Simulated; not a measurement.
# Nd2As6, r2SCAN: a self-consistent calculation at fixed positions

Program: an electronic-structure code (development build), plane waves with its own PAW datasets. The cell is a known structure type with other elements put in, at an estimated volume. It was generated, and needn't be a real material.

## Input

Lengths are in Å, energies in eV and positions fractional. Keys for the starting density, mixing and convergence are left out.

```yaml
crystal:
  lattice:
    - [3.914255, 0.0, 0.0]
    - [1.957127, -11.435101, 0.0]
    - [0.0, 0.0, -3.876908]
  atoms:
    - { symbol: Nd, position: [0.8307, 0.3386, 0.75] }
    - { symbol: Nd, position: [0.1693, 0.6614, 0.25] }
    - { symbol: As, position: [0.70448, 0.59104, 0.75] }
    - { symbol: As, position: [0.29552, 0.40896, 0.25] }
    - { symbol: As, position: [0.42939, 0.14122, 0.75] }
    - { symbol: As, position: [0.57061, 0.85878, 0.25] }
    - { symbol: As, position: [0.92947, 0.14106, 0.25] }
    - { symbol: As, position: [0.07053, 0.85894, 0.75] }
kpoints:
  mp_grid: { grid: [5, 2, 5], shift: [0.0, 0.0, 0.5] }
magnetization:
  spin_polarized: false
scf:
  occupations: { method: fermi_dirac, width: 0.0786 }
  lower_state_search: standard
hamiltonian:
  pseudopotentials: { kind: paw }
  xc: r2scan
basis:
  ecutwfc: 500
```

## Result

- Free energy: -43876.6797 eV per cell, -5484.5850 eV per atom (its zero depends on the PAW datasets)
- Energy extrapolated to zero smearing: -43876.5084 eV per cell
- Valence electrons: 118
- k-points at the start of the run: 18
- Spin: not polarised

Electrons near each atom are the smooth valence density's integral over a sphere (radii in Å: Nd 1.40, As 1.40). The spheres may overlap, only waves up to 11 Å⁻¹ are summed, and the values aren't ionic charges.

| Atom | Electrons |
|---|---|
| Nd 1 | 11.66 |
| Nd 2 | 11.66 |
| As 3 | 14.20 |
| As 4 | 14.20 |
| As 5 | 13.94 |
| As 6 | 13.94 |
| As 7 | 13.95 |
| As 8 | 13.95 |

Long-wave Fourier components of the smooth valence density, as its integral over the cell times exp(-iG·r), in electrons:

| h k l | d, Å | Re | Im |
|---|---|---|---|
| 0 1 0 | 11.435 | -1.64 | 0.00 |
| 0 2 0 | 5.718 | -9.35 | 0.00 |
| 1 0 0 | 3.858 | 1.70 | 0.00 |
| 1 1 0 | 3.858 | 1.70 | 0.00 |
| 0 3 0 | 3.812 | -20.3 | 0.00 |
| 0 1 1 | 3.672 | 1.51 | 0.00 |
| 0 1 -1 | 3.672 | -1.51 | 0.00 |
| 1 2 0 | 3.482 | 1.36 | 0.00 |
| 1 -1 0 | 3.482 | 1.36 | 0.00 |
| 0 2 1 | 3.209 | 6.55 | 0.00 |
| 0 2 -1 | 3.209 | -6.55 | 0.00 |
| 1 3 0 | 2.974 | -12.6 | 0.00 |
| 1 -2 0 | 2.974 | -12.6 | 0.00 |
| 0 4 0 | 2.859 | -55.5 | 0.00 |

This state isn't known to be the ground state.
